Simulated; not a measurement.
# Ca2Al2F9, a composed functional: a self-consistent calculation at fixed positions

Program: an electronic-structure code (development build), plane waves with its own PAW datasets. The cell is a crystal's, with a point defect. It was generated, and needn't be a real material.

## Input

Lengths are in Å, energies in eV and positions fractional. Keys for the starting density, mixing and convergence are left out.

```yaml
crystal:
  lattice:
    - [4.428321, 3.2228, 0.091039]
    - [4.445074, -3.245905, 0.018273]
    - [3.084551, -0.084947, -6.704345]
  atoms:
    - { symbol: Ca, position: [0.545983, 0.460556, 0.744626] }
    - { symbol: Ca, position: [0.446364, 0.573877, 0.237103] }
    - { symbol: Al, position: [0.987536, 0.970539, 0.000693] }
    - { symbol: Al, position: [0.952222, 0.017766, 0.495311] }
    - { symbol: F, position: [0.92616, 0.07644, 0.740574] }
    - { symbol: F, position: [0.090083, 0.962882, 0.248038] }
    - { symbol: F, position: [0.711709, 0.269098, 0.004147] }
    - { symbol: F, position: [0.66593, 0.277968, 0.494493] }
    - { symbol: F, position: [0.26213, 0.720959, 0.965858] }
    - { symbol: F, position: [0.325576, 0.695599, 0.545221] }
    - { symbol: F, position: [0.763055, 0.796431, 0.121155] }
    - { symbol: F, position: [0.240229, 0.238805, 0.919865] }
    - { symbol: F, position: [0.777839, 0.777232, 0.618286] }
kpoints:
  mp_grid: { grid: [4, 4, 3], shift: [0.5, 0.0, 0.0] }
magnetization:
  spin_polarized: false
scf:
  occupations: { method: fermi_dirac }
  lower_state_search: "off"
hamiltonian:
  pseudopotentials: { kind: paw }
  xc: { exchange: { rpbe: 0.79, slater: 0.21 }, correlation: pbe }
total_charge: -1
basis:
  ecutwfc: 420
```

## Result

- Free energy: -11932.1683 eV per cell, -917.8591 eV per atom (its zero depends on the PAW datasets)
- Energy extrapolated to zero smearing: -11932.1667 eV per cell
- Valence electrons: 90
- k-points at the start of the run: 24
- Spin: not polarised

Electrons near each atom are the smooth valence density's integral over a sphere (radii in Å: Ca 1.40, Al 1.40, F 0.96). The spheres may overlap, only waves up to 11 Å⁻¹ are summed, and the values aren't ionic charges.

| Atom | Electrons |
|---|---|
| Ca 1 | 8.84 |
| Ca 2 | 8.46 |
| Al 3 | 4.47 |
| Al 4 | 3.93 |
| F 5 | 6.80 |
| F 6 | 6.78 |
| F 7 | 6.79 |
| F 8 | 6.81 |
| F 9 | 6.81 |
| F 10 | 6.75 |
| F 11 | 6.84 |
| F 12 | 6.72 |
| F 13 | 6.81 |

Long-wave Fourier components of the smooth valence density, as its integral over the cell times exp(-iG·r), in electrons:

| h k l | d, Å | Re | Im |
|---|---|---|---|
| 0 0 1 | 6.740 | 5.72 | 5.96 |
| 1 0 0 | 5.067 | -6.59 | 5.31 |
| 0 1 0 | 5.044 | -1.27 | 5.54 |
| 0 1 1 | 4.694 | 10.7 | -6.89 |
| 1 0 1 | 4.607 | -1.05 | -6.47 |
| 1 1 1 | 4.340 | -6.74 | -0.10 |
| 1 1 0 | 4.053 | 33.7 | 3.30 |
| 1 0 -1 | 3.656 | 6.93 | -5.56 |
| 0 1 -1 | 3.598 | -6.54 | -2.27 |
| 0 0 2 | 3.370 | 3.29 | -9.35 |
| 1 1 2 | 3.345 | -0.78 | 8.68 |
| 0 1 2 | 3.236 | 14.6 | -4.98 |
| 1 -1 0 | 3.234 | 15.6 | 3.05 |
| 1 0 2 | 3.174 | 11.5 | 0.24 |

This state isn't known to be the ground state.
